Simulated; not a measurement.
# ScPd3, PBE with spin-orbit coupling: a self-consistent calculation at fixed positions

Program: an electronic-structure code (development build), plane waves with its own PAW datasets. The cell is a known structure type with other elements put in, at an estimated volume. It was generated, and needn't be a real material.

## Input

Lengths are in Å, energies in eV and positions fractional. Keys for the starting density, mixing and convergence are left out.

```yaml
crystal:
  lattice:
    - [3.874308, 0.0, 0.0]
    - [0.0, 3.874308, 0.0]
    - [0.0, 0.0, 3.874308]
  atoms:
    - { symbol: Sc, position: [0.0, 0.0, 0.0] }
    - { symbol: Pd, position: [0.0, 0.5, 0.5] }
    - { symbol: Pd, position: [0.5, 0.0, 0.5] }
    - { symbol: Pd, position: [0.5, 0.5, 0.0] }
kpoints:
  mp_grid: { grid: [5, 5, 5], shift: [0.0, 0.0, 0.0] }
magnetization:
  noncollinear: true
  spin_orbit: true
scf:
  occupations: { method: fermi_dirac, width: 0.0587 }
hamiltonian:
  pseudopotentials: { kind: paw_fr }
  xc: pbe
basis:
  ecutwfc: 420
```

## Result

- Free energy: -23063.7198 eV per cell, -5765.9300 eV per atom (its zero depends on the PAW datasets)
- Energy extrapolated to zero smearing: -23063.7042 eV per cell
- Valence electrons: 65
- k-points at the start of the run: 10
- Spin: spinor wavefunctions, with every site's spin moment under 0.01 μB

Electrons near each atom are the smooth valence density's integral over a sphere (radii in Å: Sc 1.40, Pd 1.40). The spheres may overlap, only waves up to 11 Å⁻¹ are summed, and the values aren't ionic charges.

| Atom | Electrons |
|---|---|
| Sc 1 | 9.88 |
| Pd 2 | 17.53 |
| Pd 3 | 17.53 |
| Pd 4 | 17.53 |

Long-wave Fourier components of the smooth valence density, as its integral over the cell times exp(-iG·r), in electrons:

| h k l | d, Å | Re | Im |
|---|---|---|---|
| 0 0 1 | 3.874 | -6.11 | 0.00 |
| 0 1 0 | 3.874 | -6.11 | 0.00 |
| 1 0 0 | 3.874 | -6.11 | 0.00 |
| 0 1 1 | 2.740 | -4.95 | 0.00 |
| 0 1 -1 | 2.740 | -4.95 | 0.00 |
| 1 0 1 | 2.740 | -4.95 | 0.00 |
| 1 0 -1 | 2.740 | -4.95 | 0.00 |
| 1 1 0 | 2.740 | -4.95 | 0.00 |
| 1 -1 0 | 2.740 | -4.95 | 0.00 |
| 1 1 1 | 2.237 | 30.5 | 0.00 |
| 1 1 -1 | 2.237 | 30.5 | 0.00 |
| 1 -1 1 | 2.237 | 30.5 | 0.00 |
| 1 -1 -1 | 2.237 | 30.5 | 0.00 |
| 0 0 2 | 1.937 | 24.9 | 0.00 |

This state isn't known to be the ground state.
